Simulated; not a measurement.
# Ti2O4, r2SCAN +U: a self-consistent calculation at fixed positions

Program: an electronic-structure code (development build), plane waves with its own PAW datasets. The cell is strained, with displaced atoms. It was generated, and needn't be a real material.

## Input

Lengths are in Å, energies in eV and positions fractional. Keys for the starting density, mixing and convergence are left out.

```yaml
crystal:
  lattice:
    - [-1.85042765, 1.85044663, 4.64684735]
    - [1.8510132, -1.90973316, 4.67064509]
    - [1.82282688, 1.88213239, -4.67041235]
  atoms:
    - { symbol: Ti, position: [0.00725448, 0.99531309, 0.00085394], spin: 1.0 }
    - { symbol: Ti, position: [0.74469697, 0.25443884, 0.50369261], spin: 1.0 }
    - { symbol: O, position: [0.18081854, 0.18858013, 0.01425773] }
    - { symbol: O, position: [0.92532403, 0.41582952, 0.48995949] }
    - { symbol: O, position: [0.56636539, 0.07452489, 0.50092176] }
    - { symbol: O, position: [0.82338591, 0.82380038, 0.00319679] }
kpoints:
  mp_grid: { grid: [5, 5, 7], shift: [0.5, 0.0, 0.5] }
magnetization:
  spin_polarized: true
scf:
  occupations: { method: cold, width: 0.1072 }
hamiltonian:
  pseudopotentials: { kind: paw }
  xc: r2scan
  hubbard:
    projectors: all-electron-ortho-atomic
    sites:
      - { species: Ti, l: d, u_eff: 1.86 }
      - { species: O, l: p, u_eff: 2.7 }
basis:
  ecutwfc: 500
```

## Result

- Free energy: -7278.9842 eV per cell, -1213.1640 eV per atom (its zero depends on the PAW datasets)
- Energy extrapolated to zero smearing: -7278.9842 eV per cell
- Valence electrons: 48
- k-points at the start of the run: 88
- Spin: collinear, with every site's spin moment under 0.01 μB

Electrons near each atom are the smooth valence density's integral over a sphere (radii in Å: Ti 1.40, O 0.95). The spheres may overlap, only waves up to 11 Å⁻¹ are summed, and the values aren't ionic charges.

| Atom | Electrons |
|---|---|
| Ti 1 | 13.41 |
| Ti 2 | 13.41 |
| O 3 | 6.06 |
| O 4 | 6.06 |
| O 5 | 6.06 |
| O 6 | 6.05 |

Long-wave Fourier components of the smooth valence density, as its integral over the cell times exp(-iG·r), in electrons:

| h k l | d, Å | Re | Im |
|---|---|---|---|
| 1 1 -1 | 4.659 | 0.00 | -0.18 |
| 0 1 -1 | 3.480 | 12.3 | 12.7 |
| 1 0 0 | 3.449 | 11.7 | 11.6 |
| 1 0 -1 | 3.417 | 12.8 | -11.8 |
| 0 1 0 | 3.417 | 11.7 | -12.4 |
| 1 -1 0 | 2.638 | 0.00 | -0.64 |
| 0 0 1 | 2.599 | -0.01 | -0.58 |
| 1 2 -2 | 2.402 | -1.84 | 1.76 |
| 2 1 -1 | 2.373 | -1.78 | 1.47 |
| 2 1 -2 | 2.372 | -2.09 | -2.31 |
| 1 2 -1 | 2.372 | -1.27 | -1.44 |
| 2 2 -2 | 2.329 | 7.60 | 0.09 |
| 0 2 -1 | 2.304 | 2.33 | 0.15 |
| 2 0 -1 | 2.287 | 1.92 | -0.22 |

This state isn't known to be the ground state.
